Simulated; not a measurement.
# BiN2Ru2, a composed functional: a self-consistent calculation at fixed positions

Program: an electronic-structure code (development build), plane waves with its own PAW datasets. The cell is a known structure type with other elements put in, at an estimated volume. It was generated, and needn't be a real material.

## Input

Lengths are in Å, energies in eV and positions fractional. Keys for the starting density, mixing and convergence are left out.

```yaml
crystal:
  lattice:
    - [0.0, 3.574869, 0.0]
    - [3.574869, 0.0, 0.0]
    - [1.787434, 1.787434, -5.974198]
  atoms:
    - { symbol: Bi, position: [0.0, 0.0, 0.0] }
    - { symbol: "N", position: [0.25, 0.75, 0.5] }
    - { symbol: "N", position: [0.75, 0.25, 0.5] }
    - { symbol: Ru, position: [0.344, 0.344, 0.312], spin: 2.0 }
    - { symbol: Ru, position: [0.656, 0.656, 0.688], spin: -2.0 }
kpoints:
  mp_grid: { grid: [3, 3, 2], shift: [0, 0, 0] }
magnetization:
  spin_polarized: true
scf:
  occupations: { method: gaussian, width: 0.2226 }
hamiltonian:
  pseudopotentials: { kind: paw }
  xc:
    exchange: pbe
    correlation: pbe
    exx: { coeff: 0.371, omega: 0.32 }
basis:
  ecutwfc: 420
```

## Result

The hybrid ran on the mesh above. Its free energy and density were then corrected to a 5×5×3 mesh, by adding the change that a PBE run showed between the two meshes.

- Free energy: -24928.0215 eV per cell, -4985.6043 eV per atom (its zero depends on the PAW datasets)
- Valence electrons: 57
- k-points at the start of the run: 8
- Spin: collinear
- Total spin moment of the cell: about -0.4 μB

Electrons near each atom are the smooth valence density's integral over a sphere (radii in Å: Bi 1.40, N 1.02, Ru 1.40). The spheres may overlap, only waves up to 11 Å⁻¹ are summed, and the values aren't ionic charges. The spin moments are the program's own, from other spheres that don't overlap.

| Atom | Electrons | Spin moment, μB |
|---|---|---|
| Bi 1 | 12.81 | 0.03 |
| N 2 | 4.77 | 0.05 |
| N 3 | 4.77 | 0.05 |
| Ru 4 | 15.17 | -0.16 |
| Ru 5 | 15.17 | -0.16 |

Long-wave Fourier components of the smooth valence density, as its integral over the cell times exp(-iG·r), in electrons:

| h k l | d, Å | Re | Im |
|---|---|---|---|
| 0 0 1 | 5.974 | -7.18 | 0.00 |
| 0 1 0 | 3.425 | -2.91 | 0.00 |
| 0 1 1 | 3.425 | -2.90 | 0.00 |
| 1 0 0 | 3.425 | -2.91 | 0.00 |
| 1 0 1 | 3.425 | -2.90 | 0.00 |
| 0 0 2 | 2.987 | 1.08 | 0.00 |
| 0 1 2 | 2.660 | 23.4 | 0.00 |
| 0 1 -1 | 2.660 | 23.4 | 0.00 |
| 1 0 2 | 2.660 | 23.4 | 0.00 |
| 1 0 -1 | 2.660 | 23.4 | 0.00 |
| 1 1 1 | 2.528 | 16.9 | 0.00 |
| 1 -1 0 | 2.528 | 16.9 | 0.00 |
| 1 1 0 | 2.328 | 5.20 | 0.00 |
| 1 1 2 | 2.328 | 5.21 | 0.00 |

This state isn't known to be the ground state.
